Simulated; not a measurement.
# LiBC4N4, a composed functional: a self-consistent calculation at fixed positions

Program: an electronic-structure code (development build), plane waves with its own PAW datasets. The cell is disordered. It was generated, and needn't be a real material.

## Input

Lengths are in Å, energies in eV and positions fractional. Keys for the starting density, mixing and convergence are left out.

```yaml
crystal:
  lattice:
    - [5.920439, -0.171598, -0.525515]
    - [0.641559, 5.720588, -1.120846]
    - [-1.321617, -0.019533, 5.638927]
  atoms:
    - { symbol: Li, position: [0.940108, 0.938713, 0.169618] }
    - { symbol: B, position: [0.980917, 0.306498, 0.78211] }
    - { symbol: C, position: [0.318379, 0.602813, 0.055653] }
    - { symbol: C, position: [0.017088, 0.742161, 0.666676] }
    - { symbol: C, position: [0.589481, 0.887158, 0.430889] }
    - { symbol: C, position: [0.06229, 0.4493, 0.275111] }
    - { symbol: "N", position: [0.551466, 0.347262, 0.36178] }
    - { symbol: "N", position: [0.638577, 0.322805, 0.965334] }
    - { symbol: "N", position: [0.31467, 0.201091, 0.579994] }
    - { symbol: "N", position: [0.488237, 0.779317, 0.786005] }
kpoints:
  mp_grid: { grid: [3, 3, 4], shift: [0.5, 0.5, 0.5] }
magnetization:
  spin_polarized: false
scf:
  occupations: { method: fermi_dirac, width: 0.0405 }
  lower_state_search: "off"
hamiltonian:
  pseudopotentials: { kind: paw }
  xc: { exchange: { rpw86: 0.16, slater: 0.84 }, correlation: lyp }
basis:
  ecutwfc: 420
```

## Result

- Free energy: -2745.7227 eV per cell, -274.5723 eV per atom (its zero depends on the PAW datasets)
- Energy extrapolated to zero smearing: -2745.7000 eV per cell
- Valence electrons: 42
- k-points at the start of the run: 18
- Spin: not polarised

Electrons near each atom are the smooth valence density's integral over a sphere (radii in Å: Li 1.40, B 1.15, C 1.06, N 1.02). The spheres may overlap, only waves up to 11 Å⁻¹ are summed, and the values aren't ionic charges.

| Atom | Electrons |
|---|---|
| Li 1 | 2.17 |
| B 2 | 1.76 |
| C 3 | 2.83 |
| C 4 | 2.83 |
| C 5 | 2.79 |
| C 6 | 2.83 |
| N 7 | 3.99 |
| N 8 | 4.03 |
| N 9 | 4.03 |
| N 10 | 4.01 |

Long-wave Fourier components of the smooth valence density, as its integral over the cell times exp(-iG·r), in electrons:

| h k l | d, Å | Re | Im |
|---|---|---|---|
| 0 1 0 | 5.725 | -4.41 | -2.23 |
| 1 0 0 | 5.644 | -6.74 | -1.35 |
| 0 0 1 | 5.396 | -1.91 | 1.25 |
| 1 0 -1 | 4.662 | -0.87 | 3.23 |
| 0 1 -1 | 4.374 | -0.49 | -1.38 |
| 1 1 0 | 4.087 | 0.75 | 3.36 |
| 1 1 -1 | 4.020 | 4.55 | 1.05 |
| 1 -1 0 | 3.955 | -1.21 | -0.27 |
| 0 1 1 | 3.593 | -6.57 | 3.94 |
| 1 0 1 | 3.420 | 2.37 | 0.95 |
| 1 -1 -1 | 3.312 | -3.19 | 3.90 |
| 1 -1 1 | 3.080 | -2.87 | 1.93 |
| 2 0 -1 | 2.882 | 0.79 | 0.28 |
| 0 2 0 | 2.863 | -7.20 | 7.30 |

This state isn't known to be the ground state.
